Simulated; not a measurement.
# GdB2Ru3, PBE: a self-consistent calculation at fixed positions

Program: an electronic-structure code (development build), plane waves with its own PAW datasets. The cell is strained, with displaced atoms. It was generated, and needn't be a real material.

## Input

Lengths are in Å, energies in eV and positions fractional. Keys for the starting density, mixing and convergence are left out.

```yaml
crystal:
  lattice:
    - [5.576713, 0.00448, 0.020245]
    - [-2.784477, 4.786495, -0.004765]
    - [0.011145, 0.003406, 3.032548]
  atoms:
    - { symbol: Gd, position: [0.97252, 0.952371, 0.967278] }
    - { symbol: B, position: [0.329056, 0.652312, 0.011726] }
    - { symbol: B, position: [0.623467, 0.316063, 0.988715] }
    - { symbol: Ru, position: [0.520459, 0.028378, 0.447555] }
    - { symbol: Ru, position: [0.535535, 0.534904, 0.525413] }
    - { symbol: Ru, position: [0.009406, 0.486112, 0.451561] }
kpoints:
  mp_grid: { grid: [4, 4, 6], shift: [0.5, 0.0, 0.0] }
magnetization:
  spin_polarized: false
scf:
  occupations: { method: fermi_dirac }
  lower_state_search: "off"
hamiltonian:
  pseudopotentials: { kind: paw }
  xc: pbe
basis:
  ecutwfc: 420
```

## Result

- Free energy: -27275.1430 eV per cell, -4545.8572 eV per atom (its zero depends on the PAW datasets)
- Energy extrapolated to zero smearing: -27274.7451 eV per cell
- Valence electrons: 72
- k-points at the start of the run: 48
- Spin: not polarised

Electrons near each atom are the smooth valence density's integral over a sphere (radii in Å: Gd 1.40, B 1.15, Ru 1.40). The spheres may overlap, only waves up to 11 Å⁻¹ are summed, and the values aren't ionic charges.

| Atom | Electrons |
|---|---|
| Gd 1 | 16.02 |
| B 2 | 3.11 |
| B 3 | 3.29 |
| Ru 4 | 15.53 |
| Ru 5 | 15.59 |
| Ru 6 | 15.38 |

Long-wave Fourier components of the smooth valence density, as its integral over the cell times exp(-iG·r), in electrons:

| h k l | d, Å | Re | Im |
|---|---|---|---|
| 1 0 0 | 4.822 | -1.25 | 5.84 |
| 1 -1 0 | 4.816 | -0.54 | -0.69 |
| 0 1 0 | 4.789 | -1.45 | 3.36 |
| 0 0 1 | 3.033 | -14.9 | -2.40 |
| 2 -1 0 | 2.788 | 3.40 | 4.16 |
| 1 1 0 | 2.772 | 1.50 | 3.81 |
| 1 -2 0 | 2.769 | 2.43 | -10.2 |
| 1 0 1 | 2.576 | 14.8 | -0.30 |
| 1 -1 1 | 2.572 | 16.0 | 6.44 |
| 0 1 1 | 2.565 | 14.1 | 3.12 |
| 1 -1 -1 | 2.560 | 14.7 | -10.2 |
| 0 1 -1 | 2.559 | 16.9 | 2.45 |
| 1 0 -1 | 2.559 | 15.8 | -1.71 |
| 2 0 0 | 2.411 | 29.1 | -3.44 |

This state isn't known to be the ground state.
